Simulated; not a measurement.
# Pb2S2, r2SCAN: a self-consistent calculation at fixed positions

Program: an electronic-structure code (development build), plane waves with its own PAW datasets. The cell is a slab in vacuum. It was generated, and needn't be a real material.

## Input

Lengths are in Å, energies in eV and positions fractional. Keys for the starting density, mixing and convergence are left out.

```yaml
crystal:
  lattice:
    - [4.011463, 0.0, 0.0]
    - [0.713967, 11.515369, 0.0]
    - [0.0, 0.0, 14.88183]
  atoms:
    - { symbol: Pb, position: [0.812512, 0.378313, 0.075175] }
    - { symbol: Pb, position: [0.214113, 0.639241, 0.194586] }
    - { symbol: S, position: [0.273506, 0.425274, 0.210002] }
    - { symbol: S, position: [0.753793, 0.609513, 0.071638] }
kpoints:
  mp_grid: { grid: [5, 2, 1], shift: [0.5, 0.5, 0.0] }
magnetization:
  spin_polarized: false
scf:
  occupations: { method: fermi_dirac, width: 0.0506 }
  lower_state_search: "off"
hamiltonian:
  pseudopotentials: { kind: paw }
  xc: r2scan
basis:
  ecutwfc: 500
```

## Result

- Free energy: -25654.3062 eV per cell, -6413.5766 eV per atom (its zero depends on the PAW datasets)
- Energy extrapolated to zero smearing: -25654.3062 eV per cell
- Valence electrons: 40
- k-points at the start of the run: 5
- Spin: not polarised

Electrons near each atom are the smooth valence density's integral over a sphere (radii in Å: Pb 1.40, S 1.32). The spheres may overlap, only waves up to 11 Å⁻¹ are summed, and the values aren't ionic charges.

| Atom | Electrons |
|---|---|
| Pb 1 | 11.86 |
| Pb 2 | 11.99 |
| S 3 | 5.27 |
| S 4 | 5.27 |

Long-wave Fourier components of the smooth valence density, as its integral over the cell times exp(-iG·r), in electrons:

| h k l | d, Å | Re | Im |
|---|---|---|---|
| 0 0 1 | 14.882 | 23.3 | -27.1 |
| 0 1 0 | 11.515 | -27.6 | 2.11 |
| 0 1 1 | 9.107 | -11.9 | 16.8 |
| 0 1 -1 | 9.107 | -20.4 | -20.4 |
| 0 0 2 | 7.441 | -3.63 | -24.6 |
| 0 1 2 | 6.250 | 3.01 | 9.43 |
| 0 1 -2 | 6.250 | 1.71 | -24.4 |
| 0 2 0 | 5.758 | 2.20 | -0.70 |
| 0 2 1 | 5.370 | -2.20 | 1.33 |
| 0 2 -1 | 5.370 | 4.66 | 4.19 |
| 0 0 3 | 4.961 | -9.68 | -6.24 |
| 0 1 3 | 4.556 | -0.44 | -1.50 |
| 0 1 -3 | 4.556 | 13.4 | -10.5 |
| 0 2 2 | 4.554 | 0.13 | 6.83 |

This state isn't known to be the ground state.
